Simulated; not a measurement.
# SnMgMn, a composed functional: a self-consistent calculation at fixed positions

Program: an electronic-structure code (development build), plane waves with its own PAW datasets. The cell is a known structure type with other elements put in, then strained and with its atoms displaced. It was generated, and needn't be a real material.

## Input

Lengths are in Å, energies in eV and positions fractional. Keys for the starting density, mixing and convergence are left out.

```yaml
crystal:
  lattice:
    - [-0.046879, 3.243944, 3.277153]
    - [3.170629, 0.012012, 3.218263]
    - [3.212439, 3.226864, -0.029799]
  atoms:
    - { symbol: Sn, position: [0.960578, 0.039492, 0.96175] }
    - { symbol: Mg, position: [0.223248, 0.254174, 0.2837] }
    - { symbol: Mn, position: [0.506794, 0.442204, 0.526896] }
kpoints:
  mp_grid: { grid: [5, 5, 5], shift: [0.5, 0.5, 0.5] }
magnetization:
  spin_polarized: false
scf:
  occupations: { method: fermi_dirac }
  lower_state_search: "off"
hamiltonian:
  pseudopotentials: { kind: paw }
  xc:
    exchange: { pbe: { weight: 1.0, kappa: 1.062, mu: 0.2379 } }
    correlation: lyp
basis:
  ecutwfc: 420
```

## Result

- Free energy: -11874.7756 eV per cell, -3958.2585 eV per atom (its zero depends on the PAW datasets)
- Energy extrapolated to zero smearing: -11874.6516 eV per cell
- Valence electrons: 39
- k-points at the start of the run: 63
- Spin: not polarised

Electrons near each atom are the smooth valence density's integral over a sphere (radii in Å: Sn 1.40, Mg 1.40, Mn 1.40). The spheres may overlap, only waves up to 11 Å⁻¹ are summed, and the values aren't ionic charges.

| Atom | Electrons |
|---|---|
| Sn 1 | 12.31 |
| Mg 2 | 9.20 |
| Mn 3 | 14.13 |

Long-wave Fourier components of the smooth valence density, as its integral over the cell times exp(-iG·r), in electrons:

| h k l | d, Å | Re | Im |
|---|---|---|---|
| 1 0 0 | 3.783 | -1.02 | -4.78 |
| 0 0 1 | 3.757 | -3.82 | -3.29 |
| 1 1 1 | 3.711 | -1.64 | 8.25 |
| 0 1 0 | 3.693 | -1.80 | -14.3 |
| 1 1 0 | 3.262 | 11.8 | 2.42 |
| 1 0 1 | 3.229 | 10.9 | 2.06 |
| 0 1 1 | 3.214 | 12.1 | 3.80 |
| 1 0 -1 | 2.321 | 20.6 | 3.45 |
| 2 1 1 | 2.305 | 20.2 | 4.43 |
| 0 1 -1 | 2.285 | 18.9 | 2.65 |
| 1 -1 0 | 2.280 | 19.3 | 0.72 |
| 1 1 2 | 2.276 | 19.8 | 0.93 |
| 1 2 1 | 2.259 | 19.6 | 3.54 |
| 2 1 0 | 1.982 | -3.96 | 4.64 |

This state isn't known to be the ground state.
